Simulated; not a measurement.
# CoNbSn, a composed functional: a self-consistent calculation at fixed positions

Program: an electronic-structure code (development build), plane waves with its own PAW datasets. The cell matches entry 1524613 of the Crystallography Open Database, at 1.006 times its volume per atom.

## Input

Lengths are in Å, energies in eV and positions fractional. Keys for the starting density, mixing and convergence are left out.

```yaml
crystal:
  lattice:
    - [0.0, 2.979128, 2.979128]
    - [2.979128, 0.0, 2.979128]
    - [2.979128, 2.979128, 0.0]
  atoms:
    - { symbol: Co, position: [0.5, 0.5, 0.5] }
    - { symbol: Nb, position: [0.25, 0.25, 0.25] }
    - { symbol: Sn, position: [0.0, 0.0, 0.0] }
kpoints:
  mp_grid: { grid: [5, 5, 5], shift: [0.0, 0.0, 0.0] }
magnetization:
  spin_polarized: false
scf:
  occupations: { method: fermi_dirac, width: 0.1025 }
  lower_state_search: "off"
hamiltonian:
  pseudopotentials: { kind: paw }
  xc: { exchange: r2scan, correlation: pbe }
basis:
  ecutwfc: 500
```

## Result

- Free energy: -15729.9145 eV per cell, -5243.3048 eV per atom (its zero depends on the PAW datasets)
- Energy extrapolated to zero smearing: -15729.8844 eV per cell
- Valence electrons: 44
- k-points at the start of the run: 10
- Spin: not polarised

Electrons near each atom are the smooth valence density's integral over a sphere (radii in Å: Co 1.39, Nb 1.40, Sn 1.40). The spheres may overlap, only waves up to 11 Å⁻¹ are summed, and the values aren't ionic charges.

| Atom | Electrons |
|---|---|
| Co 1 | 16.84 |
| Nb 2 | 11.77 |
| Sn 3 | 12.69 |

Long-wave Fourier components of the smooth valence density, as its integral over the cell times exp(-iG·r), in electrons:

| h k l | d, Å | Re | Im |
|---|---|---|---|
| 0 0 1 | 3.440 | -4.37 | -7.75 |
| 0 1 0 | 3.440 | -4.37 | -7.75 |
| 1 0 0 | 3.440 | -4.37 | -7.75 |
| 1 1 1 | 3.440 | -4.37 | 7.75 |
| 0 1 1 | 2.979 | 13.9 | 0.00 |
| 1 0 1 | 2.979 | 13.9 | 0.00 |
| 1 1 0 | 2.979 | 13.9 | 0.00 |
| 0 1 -1 | 2.107 | 19.6 | 0.00 |
| 1 0 -1 | 2.107 | 19.6 | 0.00 |
| 1 1 2 | 2.107 | 19.6 | 0.00 |
| 1 2 1 | 2.107 | 19.6 | 0.00 |
| 1 -1 0 | 2.107 | 19.6 | 0.00 |
| 2 1 1 | 2.107 | 19.6 | 0.00 |
| 0 1 2 | 1.796 | -4.17 | 2.90 |

This state isn't known to be the ground state.
